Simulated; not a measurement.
# Pb2Ti2O6, PBE +U: a self-consistent calculation at fixed positions

Program: an electronic-structure code (development build), plane waves with its own PAW datasets. The cell matches entry 2107522 of the Crystallography Open Database, at 1.011 times its volume per atom.

## Input

Lengths are in Å, energies in eV and positions fractional. Keys for the starting density, mixing and convergence are left out.

```yaml
crystal:
  lattice:
    - [3.9183894, 3.9183894, 0.0]
    - [3.9183894, -3.9183894, 0.0]
    - [0.0, 0.0, 4.15564249]
  atoms:
    - { symbol: Pb, position: [0.0, 0.0, 0.0] }
    - { symbol: Pb, position: [0.5, 0.5, 0.0] }
    - { symbol: Ti, position: [0.0, 0.5, 0.5368] }
    - { symbol: Ti, position: [0.5, 0.0, 0.5368] }
    - { symbol: O, position: [0.0, 0.5, 0.11] }
    - { symbol: O, position: [0.5, 0.0, 0.11] }
    - { symbol: O, position: [0.25, 0.25, 0.609] }
    - { symbol: O, position: [0.75, 0.75, 0.609] }
    - { symbol: O, position: [0.25, 0.75, 0.609] }
    - { symbol: O, position: [0.75, 0.25, 0.609] }
kpoints:
  mp_grid: { grid: [3, 3, 4], shift: [0.5, 0.5, 0.0] }
magnetization:
  spin_polarized: true
scf:
  occupations: { method: fermi_dirac, width: 0.0322 }
hamiltonian:
  pseudopotentials: { kind: paw }
  xc: pbe
  hubbard:
    projectors: all-electron-ortho-atomic
    sites: [{ species: Ti, l: d, u: 4.83, j: 1.0 }]
basis:
  ecutwfc: 420
```

## Result

- Free energy: -32218.3314 eV per cell, -3221.8331 eV per atom (its zero depends on the PAW datasets)
- Energy extrapolated to zero smearing: -32218.3314 eV per cell
- Valence electrons: 88
- k-points at the start of the run: 9
- Spin: collinear, with every site's spin moment under 0.01 μB

Electrons near each atom are the smooth valence density's integral over a sphere (radii in Å: Pb 1.40, Ti 1.40, O 0.95). The spheres may overlap, only waves up to 11 Å⁻¹ are summed, and the values aren't ionic charges.

| Atom | Electrons |
|---|---|
| Pb 1 | 11.82 |
| Pb 2 | 11.82 |
| Ti 3 | 11.91 |
| Ti 4 | 11.91 |
| O 5 | 5.71 |
| O 6 | 5.71 |
| O 7 | 5.72 |
| O 8 | 5.72 |
| O 9 | 5.72 |
| O 10 | 5.72 |

Long-wave Fourier components of the smooth valence density, as its integral over the cell times exp(-iG·r), in electrons:

| h k l | d, Å | Re | Im |
|---|---|---|---|
| 0 0 1 | 4.156 | -5.86 | 10.5 |
| 1 1 0 | 3.918 | -8.57 | 0.00 |
| 1 -1 0 | 3.918 | -8.57 | 0.00 |
| 1 1 1 | 2.851 | 20.7 | 2.44 |
| 1 1 -1 | 2.851 | 20.7 | -2.44 |
| 1 -1 1 | 2.851 | 20.7 | 2.44 |
| 1 -1 -1 | 2.851 | 20.7 | -2.44 |
| 0 2 0 | 2.771 | 18.4 | 0.00 |
| 2 0 0 | 2.771 | 18.4 | 0.00 |
| 0 2 1 | 2.305 | 16.7 | -11.3 |
| 0 2 -1 | 2.305 | 16.7 | 11.3 |
| 2 0 1 | 2.305 | 16.7 | -11.3 |
| 2 0 -1 | 2.305 | 16.7 | 11.3 |
| 0 0 2 | 2.078 | 21.8 | -23.4 |

This state isn't known to be the ground state.
